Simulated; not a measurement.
# Cl2N2Hf2, PBE: a self-consistent calculation at fixed positions

Program: an electronic-structure code (development build), plane waves with its own PAW datasets. The cell is a known structure type with other elements put in, at an estimated volume. It was generated, and needn't be a real material.

## Input

Lengths are in Å, energies in eV and positions fractional. Keys for the starting density, mixing and convergence are left out.

```yaml
crystal:
  lattice:
    - [4.038231, 0.0, 0.0]
    - [0.0, 3.493195, 0.0]
    - [0.0, 0.0, 8.479647]
  atoms:
    - { symbol: Cl, position: [0.25, 0.25, 0.3393] }
    - { symbol: Cl, position: [0.75, 0.75, 0.6607] }
    - { symbol: "N", position: [0.25, 0.25, 0.959] }
    - { symbol: "N", position: [0.75, 0.75, 0.041] }
    - { symbol: Hf, position: [0.25, 0.75, 0.1] }
    - { symbol: Hf, position: [0.75, 0.25, 0.9] }
kpoints:
  mp_grid: { grid: [5, 5, 2], shift: [0.5, 0.5, 0.5] }
magnetization:
  spin_polarized: false
scf:
  occupations: { method: fermi_dirac }
  lower_state_search: "off"
hamiltonian:
  pseudopotentials: { kind: paw }
  xc: pbe
basis:
  ecutwfc: 420
```

## Result

- Free energy: -34380.4180 eV per cell, -5730.0697 eV per atom (its zero depends on the PAW datasets)
- Energy extrapolated to zero smearing: -34380.4180 eV per cell
- Valence electrons: 76
- k-points at the start of the run: 9
- Spin: not polarised

Electrons near each atom are the smooth valence density's integral over a sphere (radii in Å: Cl 1.28, N 1.02, Hf 1.40). The spheres may overlap, only waves up to 11 Å⁻¹ are summed, and the values aren't ionic charges.

| Atom | Electrons |
|---|---|
| Cl 1 | 6.21 |
| Cl 2 | 6.21 |
| N 3 | 5.14 |
| N 4 | 5.14 |
| Hf 5 | 24.35 |
| Hf 6 | 24.35 |

Long-wave Fourier components of the smooth valence density, as its integral over the cell times exp(-iG·r), in electrons:

| h k l | d, Å | Re | Im |
|---|---|---|---|
| 0 0 1 | 8.480 | 41.8 | 0.00 |
| 0 0 2 | 4.240 | 16.0 | 0.00 |
| 1 0 1 | 3.646 | -28.1 | 0.00 |
| 1 0 -1 | 3.646 | 28.1 | 0.00 |
| 0 1 1 | 3.230 | 16.5 | 0.00 |
| 0 1 -1 | 3.230 | -16.5 | 0.00 |
| 1 0 2 | 2.924 | -23.1 | 0.00 |
| 1 0 -2 | 2.924 | 23.1 | 0.00 |
| 0 0 3 | 2.826 | 1.07 | 0.00 |
| 0 1 2 | 2.696 | 39.1 | 0.00 |
| 0 1 -2 | 2.696 | -39.1 | 0.00 |
| 1 1 0 | 2.642 | 19.7 | 0.00 |
| 1 -1 0 | 2.642 | -19.7 | 0.00 |
| 1 1 1 | 2.522 | 21.7 | 0.00 |

This state isn't known to be the ground state.
